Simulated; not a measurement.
# Mg4Pt2Si, PBE: a self-consistent calculation at fixed positions

Program: an electronic-structure code (development build), plane waves with its own PAW datasets. The cell is a crystal's, with a point defect. It was generated, and needn't be a real material.

## Input

Lengths are in Å, energies in eV and positions fractional. Keys for the starting density, mixing and convergence are left out.

```yaml
crystal:
  lattice:
    - [2.222323, 3.70563, 0.062483]
    - [-2.098253, 3.633998, -0.015153]
    - [0.155892, 0.05487, 8.500168]
  atoms:
    - { symbol: Mg, position: [0.369052, 0.33072, 0.586382] }
    - { symbol: Mg, position: [0.657778, 0.657166, 0.072242] }
    - { symbol: Mg, position: [0.30234, 0.354415, 0.936867] }
    - { symbol: Mg, position: [0.646598, 0.700555, 0.427613] }
    - { symbol: Pt, position: [0.345664, 0.306065, 0.24739] }
    - { symbol: Pt, position: [0.650615, 0.683997, 0.771773] }
    - { symbol: Si, position: [0.008425, 0.001764, 0.744365] }
kpoints:
  mp_grid: { grid: [5, 5, 2], shift: [0.0, 0.5, 0.5] }
magnetization:
  spin_polarized: false
scf:
  occupations: { method: fermi_dirac }
  lower_state_search: "off"
hamiltonian:
  pseudopotentials: { kind: paw }
  xc: pbe
basis:
  ecutwfc: 420
```

## Result

- Free energy: -33379.7182 eV per cell, -4768.5312 eV per atom (its zero depends on the PAW datasets)
- Energy extrapolated to zero smearing: -33379.6878 eV per cell
- Valence electrons: 80
- k-points at the start of the run: 25
- Spin: not polarised

Electrons near each atom are the smooth valence density's integral over a sphere (radii in Å: Mg 1.40, Pt 1.40, Si 1.40). The spheres may overlap, only waves up to 11 Å⁻¹ are summed, and the values aren't ionic charges.

| Atom | Electrons |
|---|---|
| Mg 1 | 9.14 |
| Mg 2 | 9.12 |
| Mg 3 | 9.21 |
| Mg 4 | 8.97 |
| Pt 5 | 16.88 |
| Pt 6 | 17.23 |
| Si 7 | 3.47 |

Long-wave Fourier components of the smooth valence density, as its integral over the cell times exp(-iG·r), in electrons:

| h k l | d, Å | Re | Im |
|---|---|---|---|
| 0 0 1 | 8.495 | 3.10 | 3.39 |
| 0 0 2 | 4.248 | -9.91 | 1.76 |
| 1 0 0 | 3.775 | -30.0 | -0.73 |
| 1 1 0 | 3.668 | -26.3 | -0.24 |
| 0 1 0 | 3.668 | -22.8 | 0.52 |
| 1 0 1 | 3.499 | -7.63 | 1.20 |
| 1 0 -1 | 3.403 | 10.1 | -1.85 |
| 0 1 -1 | 3.398 | 7.22 | 0.80 |
| 1 1 1 | 3.382 | 6.77 | 0.43 |
| 1 1 -1 | 3.353 | -10.0 | -4.92 |
| 0 1 1 | 3.338 | -14.1 | 0.52 |
| 1 0 2 | 2.876 | -0.10 | 1.18 |
| 0 0 3 | 2.832 | -1.54 | -0.25 |
| 0 1 -2 | 2.810 | 3.38 | 1.24 |

This state isn't known to be the ground state.
